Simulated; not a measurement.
# Cr3P3YBaFe2O5, PBE: a self-consistent calculation at fixed positions

Program: an electronic-structure code (development build), plane waves with its own PAW datasets. The cell is a stack of two films. It was generated, and needn't be a real material.

## Input

Lengths are in Å, energies in eV and positions fractional. Keys for the starting density, mixing and convergence are left out.

```yaml
crystal:
  lattice:
    - [3.637982, 0.025671, 0.069744]
    - [-0.030605, -4.339759, -0.049057]
    - [0.250722, 0.147926, 12.943232]
  atoms:
    - { symbol: Cr, position: [0.163416, 0.985296, 0.062094] }
    - { symbol: Cr, position: [0.63336, 0.496066, 0.195296] }
    - { symbol: Cr, position: [0.118229, 0.966816, 0.309991] }
    - { symbol: P, position: [0.199382, 0.463698, 0.044497] }
    - { symbol: P, position: [0.686547, 0.003682, 0.185392] }
    - { symbol: P, position: [0.080107, 0.514389, 0.308869] }
    - { symbol: "Y", position: [0.748751, 0.096598, 0.920722] }
    - { symbol: Ba, position: [0.809756, 0.097357, 0.650419] }
    - { symbol: Fe, position: [0.25382, 0.696839, 0.803371] }
    - { symbol: Fe, position: [0.210948, 0.574341, 0.507333] }
    - { symbol: O, position: [0.23281, 0.621728, 0.652668] }
    - { symbol: O, position: [0.758774, 0.68724, 0.828369] }
    - { symbol: O, position: [0.814596, 0.592595, 0.472445] }
    - { symbol: O, position: [0.279231, 0.090972, 0.828139] }
    - { symbol: O, position: [0.274329, 0.119623, 0.456821] }
kpoints:
  mp_grid: { grid: [5, 4, 2], shift: [0.5, 0.0, 0.5] }
magnetization:
  spin_polarized: false
scf:
  occupations: { method: fermi_dirac, width: 0.0248 }
  lower_state_search: "off"
hamiltonian:
  pseudopotentials: { kind: paw }
  xc: pbe
basis:
  ecutwfc: 420
```

## Result

- Free energy: -33993.6051 eV per cell, -2266.2403 eV per atom (its zero depends on the PAW datasets)
- Energy extrapolated to zero smearing: -33993.5801 eV per cell
- Valence electrons: 140
- k-points at the start of the run: 20
- Spin: not polarised

Electrons near each atom are the smooth valence density's integral over a sphere (radii in Å: Cr 1.40, P 1.39, Y 1.40, Ba 1.40, Fe 1.40, O 0.95). The spheres may overlap, only waves up to 11 Å⁻¹ are summed, and the values aren't ionic charges.

| Atom | Electrons |
|---|---|
| Cr 1 | 14.06 |
| Cr 2 | 13.93 |
| Cr 3 | 13.90 |
| P 4 | 4.94 |
| P 5 | 5.21 |
| P 6 | 5.26 |
| Y 7 | 9.38 |
| Ba 8 | 7.43 |
| Fe 9 | 16.99 |
| Fe 10 | 17.18 |
| O 11 | 5.66 |
| O 12 | 5.78 |
| O 13 | 5.82 |
| O 14 | 5.81 |
| O 15 | 5.49 |

Long-wave Fourier components of the smooth valence density, as its integral over the cell times exp(-iG·r), in electrons:

| h k l | d, Å | Re | Im |
|---|---|---|---|
| 0 0 1 | 12.934 | 0.83 | -0.11 |
| 0 0 2 | 6.467 | -4.69 | 6.41 |
| 0 1 0 | 4.339 | 0.70 | 18.7 |
| 0 0 3 | 4.311 | -25.0 | -1.96 |
| 0 1 -1 | 4.141 | 29.1 | -2.36 |
| 0 1 1 | 4.086 | 8.21 | -7.29 |
| 0 1 -2 | 3.641 | 4.56 | -18.0 |
| 1 0 0 | 3.636 | 13.7 | -28.7 |
| 0 1 2 | 3.566 | -5.96 | 0.38 |
| 1 0 1 | 3.535 | 0.62 | 7.04 |
| 1 0 -1 | 3.466 | -13.3 | 12.8 |
| 0 0 4 | 3.233 | 11.2 | -16.6 |
| 1 0 2 | 3.222 | 12.8 | -3.30 |
| 1 0 -2 | 3.119 | 1.54 | -11.6 |

This state isn't known to be the ground state.
